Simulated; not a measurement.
# Te2As6, PBE: a self-consistent calculation at fixed positions

Program: an electronic-structure code (development build), plane waves with its own PAW datasets. The cell is a known structure type with other elements put in, then strained and with its atoms displaced. It was generated, and needn't be a real material.

## Input

Lengths are in Å, energies in eV and positions fractional. Keys for the starting density, mixing and convergence are left out.

```yaml
crystal:
  lattice:
    - [3.478181, -0.037001, -0.033982]
    - [1.791895, -5.102243, -0.082102]
    - [0.089496, -0.120156, -9.411399]
  atoms:
    - { symbol: Te, position: [0.222047, 0.547131, 0.643689] }
    - { symbol: Te, position: [0.751587, 0.514651, 0.125274] }
    - { symbol: As, position: [0.607614, 0.745605, 0.425645] }
    - { symbol: As, position: [0.414321, 0.268354, 0.949931] }
    - { symbol: As, position: [0.989151, 0.086477, 0.622892] }
    - { symbol: As, position: [0.055342, 0.881618, 0.143365] }
    - { symbol: As, position: [0.669739, 0.70925, 0.828608] }
    - { symbol: As, position: [0.280785, 0.296748, 0.312837] }
kpoints:
  mp_grid: { grid: [6, 4, 2], shift: [0.0, 0.0, 0.5] }
magnetization:
  spin_polarized: false
scf:
  occupations: { method: fermi_dirac, width: 0.1285 }
  lower_state_search: "off"
hamiltonian:
  pseudopotentials: { kind: paw }
  xc: pbe
basis:
  ecutwfc: 420
```

## Result

- Free energy: -43090.5015 eV per cell, -5386.3127 eV per atom (its zero depends on the PAW datasets)
- Energy extrapolated to zero smearing: -43090.3777 eV per cell
- Valence electrons: 122
- k-points at the start of the run: 24
- Spin: not polarised

Electrons near each atom are the smooth valence density's integral over a sphere (radii in Å: Te 1.40, As 1.40). The spheres may overlap, only waves up to 11 Å⁻¹ are summed, and the values aren't ionic charges.

| Atom | Electrons |
|---|---|
| Te 1 | 14.19 |
| Te 2 | 14.35 |
| As 3 | 13.81 |
| As 4 | 13.87 |
| As 5 | 13.80 |
| As 6 | 14.01 |
| As 7 | 14.00 |
| As 8 | 13.90 |

Long-wave Fourier components of the smooth valence density, as its integral over the cell times exp(-iG·r), in electrons:

| h k l | d, Å | Re | Im |
|---|---|---|---|
| 0 0 1 | 9.408 | 2.03 | -2.70 |
| 0 1 0 | 5.082 | -13.5 | 7.14 |
| 0 0 2 | 4.704 | -3.60 | -12.5 |
| 0 1 1 | 4.519 | -7.47 | -4.16 |
| 0 1 -1 | 4.425 | -1.33 | -4.03 |
| 0 1 2 | 3.496 | 5.05 | -5.86 |
| 0 1 -2 | 3.409 | 1.58 | -0.67 |
| 1 1 0 | 3.311 | -8.39 | -1.88 |
| 1 0 0 | 3.269 | -2.08 | -2.66 |
| 1 1 1 | 3.149 | -4.43 | 7.97 |
| 0 0 3 | 3.136 | 3.12 | 1.56 |
| 1 1 -1 | 3.098 | 3.19 | 0.32 |
| 1 0 1 | 3.097 | -6.80 | 6.48 |
| 1 0 -1 | 3.079 | -3.40 | 8.16 |

This state isn't known to be the ground state.
